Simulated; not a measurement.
# Yb3Se, PBE: a self-consistent calculation at fixed positions

Program: an electronic-structure code (development build), plane waves with its own PAW datasets. The cell is a known structure type with other elements put in, then strained and with its atoms displaced. It was generated, and needn't be a real material.

## Input

Lengths are in Å, energies in eV and positions fractional. Keys for the starting density, mixing and convergence are left out.

```yaml
crystal:
  lattice:
    - [-0.035232, 3.877488, 4.026807]
    - [3.880589, 0.096782, 3.894793]
    - [4.114542, 3.979428, -0.137171]
  atoms:
    - { symbol: Yb, position: [0.247138, 0.216663, 0.251796] }
    - { symbol: Yb, position: [0.75217, 0.729706, 0.746689] }
    - { symbol: Yb, position: [0.503487, 0.479407, 0.485673] }
    - { symbol: Se, position: [0.969873, 0.041844, 0.972733] }
kpoints:
  mp_grid: { grid: [4, 4, 4], shift: [0.5, 0.0, 0.5] }
magnetization:
  spin_polarized: false
scf:
  occupations: { method: fermi_dirac }
  lower_state_search: "off"
hamiltonian:
  pseudopotentials: { kind: paw }
  xc: pbe
basis:
  ecutwfc: 420
```

## Result

- Free energy: -46855.3073 eV per cell, -11713.8268 eV per atom (its zero depends on the PAW datasets)
- Energy extrapolated to zero smearing: -46855.1882 eV per cell
- Valence electrons: 88
- k-points at the start of the run: 32
- Spin: not polarised

Electrons near each atom are the smooth valence density's integral over a sphere (radii in Å: Yb 1.40, Se 1.40). The spheres may overlap, only waves up to 11 Å⁻¹ are summed, and the values aren't ionic charges.

| Atom | Electrons |
|---|---|
| Yb 1 | 22.00 |
| Yb 2 | 22.01 |
| Yb 3 | 22.08 |
| Se 4 | 14.81 |

Long-wave Fourier components of the smooth valence density, as its integral over the cell times exp(-iG·r), in electrons:

| h k l | d, Å | Re | Im |
|---|---|---|---|
| 0 0 1 | 4.766 | -7.32 | 0.49 |
| 1 0 0 | 4.604 | -6.06 | 2.96 |
| 1 1 1 | 4.560 | -7.70 | -2.86 |
| 0 1 0 | 4.410 | -5.04 | -5.66 |
| 1 1 0 | 4.023 | -5.72 | -5.36 |
| 0 1 1 | 4.005 | -6.10 | -3.59 |
| 1 0 1 | 3.876 | -6.91 | 5.47 |
| 1 0 -1 | 2.938 | 59.3 | -1.70 |
| 1 1 2 | 2.858 | 56.9 | 13.1 |
| 2 1 1 | 2.793 | 56.4 | 11.2 |
| 0 1 -1 | 2.790 | 56.0 | 1.39 |
| 1 2 1 | 2.748 | 54.0 | 13.8 |
| 1 -1 0 | 2.718 | 54.8 | -3.03 |
| 0 1 2 | 2.490 | -4.70 | -3.74 |

This state isn't known to be the ground state.
